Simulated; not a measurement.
# Y4S4, a composed functional: a self-consistent calculation at fixed positions

Program: an electronic-structure code (development build), plane waves with its own PAW datasets. The cell is strained, with displaced atoms. It was generated, and needn't be a real material.

## Input

Lengths are in Å, energies in eV and positions fractional. Keys for the starting density, mixing and convergence are left out.

```yaml
crystal:
  lattice:
    - [-5.478317, -0.047949, -0.012217]
    - [0.012217, 0.020861, 5.416114]
    - [-2.685101, 5.367222, 2.72281]
  atoms:
    - { symbol: "Y", position: [0.23257, 0.243812, 0.493932] }
    - { symbol: "Y", position: [0.721947, 0.765345, 0.501873] }
    - { symbol: "Y", position: [0.001765, 0.474355, 0.97453] }
    - { symbol: "Y", position: [0.488153, 0.982267, 0.023134] }
    - { symbol: S, position: [0.975978, 0.984544, 0.000362] }
    - { symbol: S, position: [0.474486, 0.49622, 0.000992] }
    - { symbol: S, position: [0.263178, 0.7776, 0.48565] }
    - { symbol: S, position: [0.763246, 0.239042, 0.474575] }
kpoints:
  mp_grid: { grid: [2, 2, 2], shift: [0, 0, 0] }
magnetization:
  spin_polarized: false
scf:
  occupations: { method: methfessel_paxton, width: 0.0757 }
hamiltonian:
  pseudopotentials: { kind: paw }
  xc: { exchange: pbe, correlation: pbe, exx: { coeff: 0.138 } }
basis:
  ecutwfc: 420
```

## Result

The hybrid ran on the mesh above. Its free energy and density were then corrected to a 4×4×4 mesh, by adding the change that a PBE run showed between the two meshes.

- Free energy: -19025.1173 eV per cell, -2378.1397 eV per atom (its zero depends on the PAW datasets)
- Valence electrons: 68
- k-points at the start of the run: 8
- Spin: not polarised

Electrons near each atom are the smooth valence density's integral over a sphere (radii in Å: Y 1.40, S 1.32). The spheres may overlap, only waves up to 11 Å⁻¹ are summed, and the values aren't ionic charges.

| Atom | Electrons |
|---|---|
| Y 1 | 9.05 |
| Y 2 | 9.08 |
| Y 3 | 9.04 |
| Y 4 | 9.06 |
| S 5 | 5.59 |
| S 6 | 5.59 |
| S 7 | 5.68 |
| S 8 | 5.58 |

Long-wave Fourier components of the smooth valence density, as its integral over the cell times exp(-iG·r), in electrons:

| h k l | d, Å | Re | Im |
|---|---|---|---|
| 0 0 1 | 5.380 | -0.12 | -1.33 |
| 1 0 0 | 4.917 | -0.50 | -0.81 |
| 0 1 1 | 4.853 | -2.49 | -2.55 |
| 1 0 1 | 4.847 | 0.38 | 1.77 |
| 0 1 0 | 4.823 | 2.20 | -0.15 |
| 1 -1 0 | 3.860 | -0.15 | 4.72 |
| 1 1 1 | 3.843 | 0.11 | 1.05 |
| 1 -1 -1 | 3.163 | -10.3 | -0.87 |
| 1 1 0 | 3.137 | -10.6 | -2.68 |
| 1 1 2 | 3.117 | -10.1 | -1.62 |
| 1 -1 1 | 3.110 | -10.3 | 0.11 |
| 1 0 -1 | 3.025 | 0.50 | -2.03 |
| 0 1 2 | 3.001 | 2.81 | -3.00 |
| 0 1 -1 | 2.980 | -1.12 | 1.63 |

This state isn't known to be the ground state.
